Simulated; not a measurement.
# CaPd2Si2, a composed functional: a self-consistent calculation at fixed positions

Program: an electronic-structure code (development build), plane waves with its own PAW datasets. The cell is a known structure type with other elements put in, at an estimated volume. It was generated, and needn't be a real material.

## Input

Lengths are in Å, energies in eV and positions fractional. Keys for the starting density, mixing and convergence are left out.

```yaml
crystal:
  lattice:
    - [0.0, 4.151663, 0.0]
    - [4.151663, 0.0, 0.0]
    - [2.075832, 2.075832, -4.814776]
  atoms:
    - { symbol: Ca, position: [0.0, 0.0, 0.0] }
    - { symbol: Pd, position: [0.75, 0.25, 0.5] }
    - { symbol: Pd, position: [0.25, 0.75, 0.5] }
    - { symbol: Si, position: [0.362, 0.362, 0.276] }
    - { symbol: Si, position: [0.638, 0.638, 0.724] }
kpoints:
  mp_grid: { grid: [5, 5, 4], shift: [0.0, 0.0, 0.5] }
magnetization:
  spin_polarized: false
scf:
  occupations: { method: fermi_dirac, width: 0.0621 }
  lower_state_search: "off"
hamiltonian:
  pseudopotentials: { kind: paw }
  xc:
    exchange: { pbe: { weight: 1.0, kappa: 0.551, mu: 0.2531 } }
    correlation: { pbe: { weight: 1.0, beta: 0.0521 } }
basis:
  ecutwfc: 420
```

## Result

- Free energy: -17096.1917 eV per cell, -3419.2383 eV per atom (its zero depends on the PAW datasets)
- Energy extrapolated to zero smearing: -17096.1784 eV per cell
- Valence electrons: 54
- k-points at the start of the run: 30
- Spin: not polarised

Electrons near each atom are the smooth valence density's integral over a sphere (radii in Å: Ca 1.40, Pd 1.40, Si 1.40). The spheres may overlap, only waves up to 11 Å⁻¹ are summed, and the values aren't ionic charges.

| Atom | Electrons |
|---|---|
| Ca 1 | 8.51 |
| Pd 2 | 17.78 |
| Pd 3 | 17.78 |
| Si 4 | 3.87 |
| Si 5 | 3.87 |

Long-wave Fourier components of the smooth valence density, as its integral over the cell times exp(-iG·r), in electrons:

| h k l | d, Å | Re | Im |
|---|---|---|---|
| 0 0 1 | 4.815 | -23.2 | 0.00 |
| 0 1 0 | 3.812 | 4.33 | 0.00 |
| 0 1 1 | 3.812 | 4.33 | 0.00 |
| 1 0 0 | 3.812 | 4.33 | 0.00 |
| 1 0 1 | 3.812 | 4.33 | 0.00 |
| 1 1 1 | 2.936 | -15.4 | 0.00 |
| 1 -1 0 | 2.936 | -15.4 | 0.00 |
| 0 1 2 | 2.539 | 5.80 | 0.00 |
| 0 1 -1 | 2.539 | 5.81 | 0.00 |
| 1 0 2 | 2.539 | 5.80 | 0.00 |
| 1 0 -1 | 2.539 | 5.81 | 0.00 |
| 1 -1 1 | 2.506 | 24.2 | 0.00 |
| 1 -1 -1 | 2.506 | 24.2 | 0.00 |
| 1 1 0 | 2.506 | 24.3 | 0.00 |

This state isn't known to be the ground state.
